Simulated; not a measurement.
# Ge2BCa4, a composed functional: a self-consistent calculation at fixed positions

Program: an electronic-structure code (development build), plane waves with its own PAW datasets. The cell is a known structure type with other elements put in, at an estimated volume. It was generated, and needn't be a real material.

## Input

Lengths are in Å, energies in eV and positions fractional. Keys for the starting density, mixing and convergence are left out.

```yaml
crystal:
  lattice:
    - [5.305015, 0.0, 0.0]
    - [-2.652508, 4.594286, 0.0]
    - [-2.652508, 1.531429, 7.263065]
  atoms:
    - { symbol: Ge, position: [0.40695, 0.59305, 0.22085] }
    - { symbol: Ge, position: [0.26645, 0.73355, 0.79935] }
    - { symbol: B, position: [0.1244, 0.8756, 0.3732] }
    - { symbol: Ca, position: [0.836, 0.164, 0.508] }
    - { symbol: Ca, position: [0.7006, 0.2994, 0.1018] }
    - { symbol: Ca, position: [0.9967, 0.0033, 0.9901] }
    - { symbol: Ca, position: [0.541, 0.459, 0.623] }
kpoints:
  mp_grid: { grid: [4, 4, 3], shift: [0.0, 0.0, 0.0] }
magnetization:
  spin_polarized: false
scf:
  occupations: { method: fermi_dirac, width: 0.1305 }
  lower_state_search: "off"
hamiltonian:
  pseudopotentials: { kind: paw }
  xc: { exchange: { rpw86: 0.6, rpbe: 0.4 }, correlation: pbe }
basis:
  ecutwfc: 420
```

## Result

- Free energy: -16107.6016 eV per cell, -2301.0859 eV per atom (its zero depends on the PAW datasets)
- Energy extrapolated to zero smearing: -16107.4558 eV per cell
- Valence electrons: 71
- k-points at the start of the run: 17
- Spin: not polarised

Electrons near each atom are the smooth valence density's integral over a sphere (radii in Å: Ge 1.40, B 1.15, Ca 1.40). The spheres may overlap, only waves up to 11 Å⁻¹ are summed, and the values aren't ionic charges.

| Atom | Electrons |
|---|---|
| Ge 1 | 12.73 |
| Ge 2 | 12.66 |
| B 3 | 2.12 |
| Ca 4 | 8.47 |
| Ca 5 | 8.53 |
| Ca 6 | 8.46 |
| Ca 7 | 8.48 |

Long-wave Fourier components of the smooth valence density, as its integral over the cell times exp(-iG·r), in electrons:

| h k l | d, Å | Re | Im |
|---|---|---|---|
| 0 0 1 | 7.263 | 5.23 | -0.47 |
| 0 1 0 | 4.495 | -7.63 | 4.39 |
| 1 0 0 | 4.495 | -7.63 | -4.39 |
| 1 -1 -1 | 4.495 | -7.63 | 4.39 |
| 0 1 1 | 4.233 | -2.50 | 9.70 |
| 1 0 -1 | 4.233 | -2.50 | -9.70 |
| 1 -1 0 | 4.233 | -2.50 | 9.70 |
| 0 0 2 | 3.631 | -4.18 | -8.17 |
| 1 0 1 | 3.512 | 8.70 | -0.81 |
| 0 1 -1 | 3.512 | 8.70 | 0.81 |
| 1 -1 -2 | 3.512 | 8.70 | 0.81 |
| 0 1 2 | 3.162 | 4.58 | -8.80 |
| 1 0 -2 | 3.162 | 4.58 | 8.80 |
| 1 -1 1 | 3.162 | 4.59 | -8.80 |

This state isn't known to be the ground state.
